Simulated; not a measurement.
# S4Li2Mo2, PBE: a self-consistent calculation at fixed positions

Program: an electronic-structure code (development build), plane waves with its own PAW datasets. The cell is a known structure type with other elements put in, then strained and with its atoms displaced. It was generated, and needn't be a real material.

## Input

Lengths are in Å, energies in eV and positions fractional. Keys for the starting density, mixing and convergence are left out.

```yaml
crystal:
  lattice:
    - [1.689987, 2.962915, 0.014817]
    - [-1.697497, 2.967251, -0.004494]
    - [0.074785, 0.023083, 13.160412]
  atoms:
    - { symbol: S, position: [0.401193, 0.291206, 0.119405] }
    - { symbol: S, position: [0.673758, 0.647585, 0.636756] }
    - { symbol: S, position: [0.356087, 0.38868, 0.368198] }
    - { symbol: S, position: [0.659876, 0.682804, 0.890981] }
    - { symbol: Li, position: [0.04094, 0.048259, 0.995062] }
    - { symbol: Li, position: [0.01672, 0.966526, 0.498662] }
    - { symbol: Mo, position: [0.015366, 0.977306, 0.251368] }
    - { symbol: Mo, position: [0.978643, 0.035507, 0.738232] }
kpoints:
  mp_grid: { grid: [6, 6, 2], shift: [0.0, 0.5, 0.0] }
magnetization:
  spin_polarized: false
scf:
  occupations: { method: fermi_dirac }
  lower_state_search: "off"
hamiltonian:
  pseudopotentials: { kind: paw }
  xc: pbe
basis:
  ecutwfc: 420
```

## Result

- Free energy: -13934.7510 eV per cell, -1741.8439 eV per atom (its zero depends on the PAW datasets)
- Energy extrapolated to zero smearing: -13934.6380 eV per cell
- Valence electrons: 58
- k-points at the start of the run: 36
- Spin: not polarised

Electrons near each atom are the smooth valence density's integral over a sphere (radii in Å: S 1.32, Li 1.40, Mo 1.40). The spheres may overlap, only waves up to 11 Å⁻¹ are summed, and the values aren't ionic charges.

| Atom | Electrons |
|---|---|
| S 1 | 5.33 |
| S 2 | 5.64 |
| S 3 | 5.50 |
| S 4 | 5.27 |
| Li 5 | 3.11 |
| Li 6 | 2.71 |
| Mo 7 | 12.52 |
| Mo 8 | 12.59 |

Long-wave Fourier components of the smooth valence density, as the integral over the cell of the density times exp(-iG·r), in electrons:

| h k l | d, Å | Re | Im |
|---|---|---|---|
| 0 0 1 | 13.160 | -0.05 | -0.12 |
| 0 0 2 | 6.580 | -18.8 | -1.39 |
| 0 0 3 | 4.387 | 4.84 | 0.60 |
| 0 0 4 | 3.290 | 8.47 | 3.70 |
| 1 1 0 | 2.965 | 15.0 | -0.64 |
| 0 1 0 | 2.945 | 13.1 | -0.49 |
| 1 0 0 | 2.938 | 12.3 | 0.55 |
| 1 1 1 | 2.895 | 5.54 | -2.26 |
| 1 1 -1 | 2.890 | -9.20 | -0.25 |
| 0 1 -1 | 2.878 | 3.26 | -1.04 |
| 1 0 1 | 2.875 | -8.29 | 0.86 |
| 0 1 1 | 2.869 | -2.49 | -1.05 |
| 1 0 -1 | 2.860 | 5.51 | -0.70 |
| 1 1 2 | 2.707 | -10.8 | -0.94 |

This state isn't known to be the ground state.
